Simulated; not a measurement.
# O, PBE: a self-consistent calculation at fixed positions

Program: an electronic-structure code (development build), plane waves with its own PAW datasets. The system is an isolated atom, molecule or cluster in a periodic box.

## Input

Lengths are in Å, energies in eV and positions fractional. Keys for the starting density, mixing and convergence are left out.

```yaml
crystal:
  lattice:
    - [6.629874, 0.0, 0.0]
    - [0.0, 8.025255, 0.0]
    - [0.0, 0.0, 6.645158]
  atoms:
    - { symbol: O, position: [0.156345, 0.700517, 0.846125] }
kpoints:
  mp_grid: { grid: [1, 1, 1], shift: [0.0, 0.0, 0.0] }
magnetization:
  spin_polarized: false
scf:
  occupations: { method: fermi_dirac }
  lower_state_search: "off"
hamiltonian:
  pseudopotentials: { kind: paw }
  xc: pbe
basis:
  ecutwfc: 420
```

## Result

- Free energy: -560.3357 eV per cell, -560.3357 eV per atom (its zero depends on the PAW datasets)
- Energy extrapolated to zero smearing: -560.1448 eV per cell
- Valence electrons: 6
- k-points at the start of the run: 1
- Spin: not polarised

Electrons near each atom are the smooth valence density's integral over a sphere (radii in Å: O 0.95). The spheres may overlap, only waves up to 11 Å⁻¹ are summed, and the values aren't ionic charges.

| Atom | Electrons |
|---|---|
| O 1 | 5.00 |

Long-wave Fourier components of the smooth valence density, as its integral over the cell times exp(-iG·r), in electrons:

| h k l | d, Å | Re | Im |
|---|---|---|---|
| 0 1 0 | 8.025 | -1.74 | 5.41 |
| 0 0 1 | 6.645 | 3.15 | 4.56 |
| 1 0 0 | 6.630 | 3.07 | -4.61 |
| 0 1 1 | 5.118 | -5.03 | 1.52 |
| 0 1 -1 | 5.118 | 3.21 | 4.16 |
| 1 1 0 | 5.111 | 3.27 | 4.11 |
| 1 -1 0 | 5.111 | -5.05 | -1.44 |
| 1 0 1 | 4.693 | 5.13 | -0.08 |
| 1 0 -1 | 4.693 | -1.90 | -4.77 |
| 1 1 1 | 4.051 | -1.42 | 4.66 |
| 1 1 -1 | 4.051 | 4.86 | -0.33 |
| 1 -1 1 | 4.051 | -1.56 | -4.62 |
| 1 -1 -1 | 4.051 | -3.76 | 3.10 |
| 0 2 0 | 4.013 | -3.95 | -2.83 |

This state isn't known to be the ground state.
